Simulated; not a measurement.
# BBrF, r2SCAN: a self-consistent calculation at fixed positions

Program: an electronic-structure code (development build), plane waves with its own PAW datasets. The system is an isolated atom, molecule or cluster in a periodic box.

## Input

Lengths are in Å, energies in eV and positions fractional. Keys for the starting density, mixing and convergence are left out.

```yaml
crystal:
  lattice:
    - [12.988182, 0.0, 0.0]
    - [0.0, 12.988182, 0.0]
    - [0.0, 0.0, 12.988182]
  atoms:
    - { symbol: B, position: [0.5, 0.5, 0.5] }
    - { symbol: Br, position: [0.621841905, 0.5, 0.584525448] }
    - { symbol: F, position: [0.411433637, 0.5, 0.561441189] }
kpoints:
  mp_grid: { grid: [1, 1, 1], shift: [0.0, 0.0, 0.0] }
magnetization:
  spin_polarized: false
scf:
  occupations: { method: fermi_dirac }
  lower_state_search: "off"
hamiltonian:
  pseudopotentials: { kind: paw }
  xc: r2scan
basis:
  ecutwfc: 500
```

## Result

- Free energy: -3757.5284 eV per cell, -1252.5095 eV per atom (its zero depends on the PAW datasets)
- Energy extrapolated to zero smearing: -3757.4591 eV per cell
- Valence electrons: 17
- k-points at the start of the run: 1
- Spin: not polarised

Electrons near each atom are the smooth valence density's integral over a sphere (radii in Å: B 1.15, Br 1.40, F 0.96). The spheres may overlap, only waves up to 11 Å⁻¹ are summed, and the values aren't ionic charges.

| Atom | Electrons |
|---|---|
| B 1 | 3.27 |
| Br 2 | 6.16 |
| F 3 | 6.77 |

Long-wave Fourier components of the smooth valence density, as its integral over the cell times exp(-iG·r), in electrons:

| h k l | d, Å | Re | Im |
|---|---|---|---|
| 0 0 1 | 12.988 | -15.0 | 5.98 |
| 0 1 0 | 12.988 | -16.4 | 0.00 |
| 1 0 0 | 12.988 | -13.5 | 0.94 |
| 0 1 1 | 9.184 | 14.5 | -5.77 |
| 0 1 -1 | 9.184 | 14.5 | 5.77 |
| 1 0 1 | 9.184 | 11.1 | -4.96 |
| 1 0 -1 | 9.184 | 12.8 | 4.05 |
| 1 1 0 | 9.184 | 13.0 | -0.77 |
| 1 -1 0 | 9.184 | 13.0 | -0.77 |
| 1 1 1 | 7.499 | -10.8 | 4.68 |
| 1 1 -1 | 7.499 | -12.3 | -4.05 |
| 1 -1 1 | 7.499 | -10.8 | 4.68 |
| 1 -1 -1 | 7.499 | -12.3 | -4.05 |
| 0 0 2 | 6.494 | 9.92 | -9.65 |

This state isn't known to be the ground state.
